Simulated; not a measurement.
# Si12Hf6, PBE: a self-consistent calculation at fixed positions

Program: an electronic-structure code (development build), plane waves with its own PAW datasets. The cell is a slab in vacuum. It was generated, and needn't be a real material.

## Input

Lengths are in Å, energies in eV and positions fractional. Keys for the starting density, mixing and convergence are left out.

```yaml
crystal:
  lattice:
    - [5.188427, 0.0, 0.0]
    - [-1.303419, 7.406722, 0.0]
    - [0.0, 0.0, 18.354292]
  atoms:
    - { symbol: Si, position: [0.4771, 0.102082, 0.067354] }
    - { symbol: Si, position: [0.014434, 0.03161, 0.210166] }
    - { symbol: Si, position: [0.474816, 0.981436, 0.338711] }
    - { symbol: Si, position: [0.138303, 0.835711, 0.126099] }
    - { symbol: Si, position: [0.63345, 0.772635, 0.244734] }
    - { symbol: Si, position: [0.139647, 0.68157, 0.399252] }
    - { symbol: Hf, position: [0.641486, 0.732279, 0.113082] }
    - { symbol: Hf, position: [0.184176, 0.692099, 0.249095] }
    - { symbol: Hf, position: [0.642573, 0.620535, 0.391959] }
    - { symbol: Hf, position: [0.995716, 0.17929, 0.070515] }
    - { symbol: Hf, position: [0.511758, 0.127949, 0.218861] }
    - { symbol: Hf, position: [0.973468, 0.068609, 0.34632] }
    - { symbol: Si, position: [0.348171, 0.489274, 0.019228] }
    - { symbol: Si, position: [0.79607, 0.418278, 0.152078] }
    - { symbol: Si, position: [0.34177, 0.353505, 0.304179] }
    - { symbol: Si, position: [0.792102, 0.462664, 0.018919] }
    - { symbol: Si, position: [0.363714, 0.424168, 0.169146] }
    - { symbol: Si, position: [0.778313, 0.379533, 0.301182] }
kpoints:
  mp_grid: { grid: [4, 3, 1], shift: [0.5, 0.0, 0.0] }
magnetization:
  spin_polarized: false
scf:
  occupations: { method: fermi_dirac }
  lower_state_search: "off"
hamiltonian:
  pseudopotentials: { kind: paw }
  xc: pbe
basis:
  ecutwfc: 420
```

## Result

- Free energy: -101955.1915 eV per cell, -5664.1773 eV per atom (its zero depends on the PAW datasets)
- Energy extrapolated to zero smearing: -101955.0454 eV per cell
- Valence electrons: 204
- k-points at the start of the run: 6
- Spin: not polarised

Electrons near each atom are the smooth valence density's integral over a sphere (radii in Å: Si 1.40, Hf 1.40). The spheres may overlap, only waves up to 11 Å⁻¹ are summed, and the values aren't ionic charges.

| Atom | Electrons |
|---|---|
| Si 1 | 3.27 |
| Si 2 | 3.73 |
| Si 3 | 3.54 |
| Si 4 | 3.59 |
| Si 5 | 3.81 |
| Si 6 | 3.25 |
| Hf 7 | 24.18 |
| Hf 8 | 24.25 |
| Hf 9 | 23.92 |
| Hf 10 | 24.03 |
| Hf 11 | 24.42 |
| Hf 12 | 24.01 |
| Si 13 | 3.15 |
| Si 14 | 3.61 |
| Si 15 | 3.61 |
| Si 16 | 3.29 |
| Si 17 | 3.59 |
| Si 18 | 3.56 |

Long-wave Fourier components of the smooth valence density, as its integral over the cell times exp(-iG·r), in electrons:

| h k l | d, Å | Re | Im |
|---|---|---|---|
| 0 0 1 | 18.354 | 24.7 | -148 |
| 0 0 2 | 9.177 | -38.4 | -11.2 |
| 0 1 0 | 7.407 | 13.5 | 11.7 |
| 0 1 1 | 6.869 | 19.7 | -30.4 |
| 0 1 -1 | 6.869 | -4.97 | 0.25 |
| 0 0 3 | 6.118 | 18.0 | -28.2 |
| 0 1 2 | 5.764 | -22.5 | -15.8 |
| 0 1 -2 | 5.764 | -7.04 | -0.72 |
| 1 0 0 | 5.110 | -0.86 | 18.2 |
| 1 0 1 | 4.923 | 7.86 | 4.55 |
| 1 0 -1 | 4.923 | -4.03 | -6.04 |
| 0 1 3 | 4.717 | 9.02 | -4.50 |
| 0 1 -3 | 4.717 | -0.39 | -19.9 |
| 1 -1 0 | 4.595 | 25.9 | 20.0 |

This state isn't known to be the ground state.
